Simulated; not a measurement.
# Zn4Au2O8, a composed functional: a self-consistent calculation at fixed positions

Program: an electronic-structure code (development build), plane waves with its own PAW datasets. The cell is a known structure type with other elements put in, at an estimated volume. It was generated, and needn't be a real material.

## Input

Lengths are in Å, energies in eV and positions fractional. Keys for the starting density, mixing and convergence are left out.

```yaml
crystal:
  lattice:
    - [0.0, 4.301487, 4.301487]
    - [4.301487, 0.0, 4.301487]
    - [4.301487, 4.301487, 0.0]
  atoms:
    - { symbol: Zn, position: [0.5, 0.5, 0.5] }
    - { symbol: Zn, position: [0.0, 0.5, 0.5] }
    - { symbol: Zn, position: [0.5, 0.5, 0.0] }
    - { symbol: Zn, position: [0.5, 0.0, 0.5] }
    - { symbol: Au, position: [0.875, 0.875, 0.875] }
    - { symbol: Au, position: [0.125, 0.125, 0.125] }
    - { symbol: O, position: [0.25, 0.25, 0.25] }
    - { symbol: O, position: [0.25, 0.75, 0.75] }
    - { symbol: O, position: [0.25, 0.25, 0.75] }
    - { symbol: O, position: [0.75, 0.25, 0.75] }
    - { symbol: O, position: [0.75, 0.25, 0.25] }
    - { symbol: O, position: [0.75, 0.75, 0.75] }
    - { symbol: O, position: [0.25, 0.75, 0.25] }
    - { symbol: O, position: [0.75, 0.75, 0.25] }
kpoints:
  mp_grid: { grid: [4, 4, 4], shift: [0.0, 0.0, 0.0] }
magnetization:
  spin_polarized: false
scf:
  occupations: { method: fermi_dirac }
  lower_state_search: "off"
hamiltonian:
  pseudopotentials: { kind: paw }
  xc: { exchange: { pbe: 0.46, slater: 0.54 }, correlation: pbe }
basis:
  ecutwfc: 420
```

## Result

- Free energy: -43375.2733 eV per cell, -3098.2338 eV per atom (its zero depends on the PAW datasets)
- Energy extrapolated to zero smearing: -43375.1059 eV per cell
- Valence electrons: 134
- k-points at the start of the run: 8
- Spin: not polarised

Electrons near each atom are the smooth valence density's integral over a sphere (radii in Å: Zn 1.40, Au 1.40, O 0.95). The spheres may overlap, only waves up to 11 Å⁻¹ are summed, and the values aren't ionic charges.

| Atom | Electrons |
|---|---|
| Zn 1 | 11.42 |
| Zn 2 | 11.42 |
| Zn 3 | 11.42 |
| Zn 4 | 11.42 |
| Au 5 | 18.94 |
| Au 6 | 18.94 |
| O 7 | 5.68 |
| O 8 | 5.68 |
| O 9 | 5.68 |
| O 10 | 5.68 |
| O 11 | 5.68 |
| O 12 | 5.68 |
| O 13 | 5.68 |
| O 14 | 5.68 |

Long-wave Fourier components of the smooth valence density, as its integral over the cell times exp(-iG·r), in electrons:

| h k l | d, Å | Re | Im |
|---|---|---|---|
| 0 1 0 | 4.967 | 1.41 | 0.00 |
| 1 0 0 | 4.967 | 1.41 | 0.00 |
| 1 1 1 | 4.967 | -1.41 | 0.00 |
| 0 0 1 | 4.967 | 1.41 | 0.00 |
| 0 1 -1 | 3.042 | 23.1 | 0.00 |
| 1 0 -1 | 3.042 | 23.1 | 0.00 |
| 1 1 2 | 3.042 | -23.1 | 0.00 |
| 1 2 1 | 3.042 | -23.1 | 0.00 |
| 1 -1 0 | 3.042 | 23.1 | 0.00 |
| 2 1 1 | 3.042 | -23.1 | 0.00 |
| 0 2 1 | 2.594 | -29.6 | 0.00 |
| 1 1 -1 | 2.594 | 29.6 | 0.00 |
| 1 2 0 | 2.594 | -29.6 | 0.00 |
| 1 -1 1 | 2.594 | 29.6 | 0.00 |

This state isn't known to be the ground state.
